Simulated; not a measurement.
# Cl8Cu4Cd2, PBE +U: a self-consistent calculation at fixed positions

Program: an electronic-structure code (development build), plane waves with its own PAW datasets. The cell is a known structure type with other elements put in, at an estimated volume. It was generated, and needn't be a real material.

## Input

Lengths are in Å, energies in eV and positions fractional. Keys for the starting density, mixing and convergence are left out.

```yaml
crystal:
  lattice:
    - [5.49270384, 5.49270384, 0.0]
    - [-5.49270384, 5.49270384, 0.0]
    - [2.74635192, 2.74635192, -5.51930096]
  atoms:
    - { symbol: Cl, position: [0.4, 0.0, 0.74] }
    - { symbol: Cl, position: [0.9, 0.5, 0.74] }
    - { symbol: Cl, position: [0.37, 0.23, 0.26] }
    - { symbol: Cl, position: [0.87, 0.73, 0.26] }
    - { symbol: Cl, position: [0.36, 0.5, 0.74] }
    - { symbol: Cl, position: [0.86, 0.0, 0.74] }
    - { symbol: Cl, position: [0.37, 0.77, 0.26] }
    - { symbol: Cl, position: [0.87, 0.27, 0.26] }
    - { symbol: Cu, position: [0.0, 0.75, 0.5] }
    - { symbol: Cu, position: [0.5, 0.25, 0.5] }
    - { symbol: Cu, position: [0.0, 0.25, 0.5] }
    - { symbol: Cu, position: [0.5, 0.75, 0.5] }
    - { symbol: Cd, position: [0.0, 0.0, 0.0] }
    - { symbol: Cd, position: [0.5, 0.5, 0.0] }
kpoints:
  mp_grid: { grid: [3, 3, 3], shift: [0.0, 0.5, 0.0] }
magnetization:
  spin_polarized: false
scf:
  occupations: { method: fermi_dirac, width: 0.0118 }
hamiltonian:
  pseudopotentials: { kind: paw }
  xc: pbe
  hubbard:
    projectors: all-electron-ortho-atomic
    sites:
      - { species: Cu, l: d, u_eff: 5.91 }
      - { species: Cl, l: p, u_eff: 0.0 }
    v: [{ species: [Cu, Cl], l: [d, p], v: 0.59, r_cut: 2.827 }]
basis:
  ecutwfc: 420
```

## Result

- Free energy: -51654.0794 eV per cell, -3689.5771 eV per atom (its zero depends on the PAW datasets)
- Energy extrapolated to zero smearing: -51654.0794 eV per cell
- Valence electrons: 172
- k-points at the start of the run: 8
- Spin: not polarised

Electrons near each atom are the smooth valence density's integral over a sphere (radii in Å: Cl 1.28, Cu 1.40, Cd 1.40). The spheres may overlap, only waves up to 11 Å⁻¹ are summed, and the values aren't ionic charges.

| Atom | Electrons |
|---|---|
| Cl 1 | 6.25 |
| Cl 2 | 6.25 |
| Cl 3 | 6.25 |
| Cl 4 | 6.25 |
| Cl 5 | 6.25 |
| Cl 6 | 6.25 |
| Cl 7 | 6.25 |
| Cl 8 | 6.25 |
| Cu 9 | 18.51 |
| Cu 10 | 18.51 |
| Cu 11 | 18.51 |
| Cu 12 | 18.51 |
| Cd 13 | 18.62 |
| Cd 14 | 18.62 |

Long-wave Fourier components of the smooth valence density, as its integral over the cell times exp(-iG·r), in electrons:

| h k l | d, Å | Re | Im |
|---|---|---|---|
| 0 0 1 | 5.519 | -37.6 | 0.00 |
| 1 1 0 | 4.918 | 29.8 | 0.00 |
| 1 1 1 | 4.918 | 29.8 | 0.00 |
| 1 -1 0 | 4.918 | 29.8 | 0.00 |
| 1 -1 1 | 4.918 | 29.8 | 0.00 |
| 0 2 0 | 3.884 | -32.7 | 0.00 |
| 2 0 1 | 3.884 | -32.7 | 0.00 |
| 0 2 1 | 3.176 | 87.7 | 29.8 |
| 0 2 -1 | 3.176 | 87.7 | -29.8 |
| 2 0 0 | 3.176 | 87.7 | 29.8 |
| 2 0 2 | 3.176 | 87.7 | -29.8 |
| 1 1 2 | 3.057 | 29.7 | 0.00 |
| 1 1 -1 | 3.057 | 29.7 | 0.00 |
| 1 -1 2 | 3.057 | 29.7 | 0.00 |

This state isn't known to be the ground state.
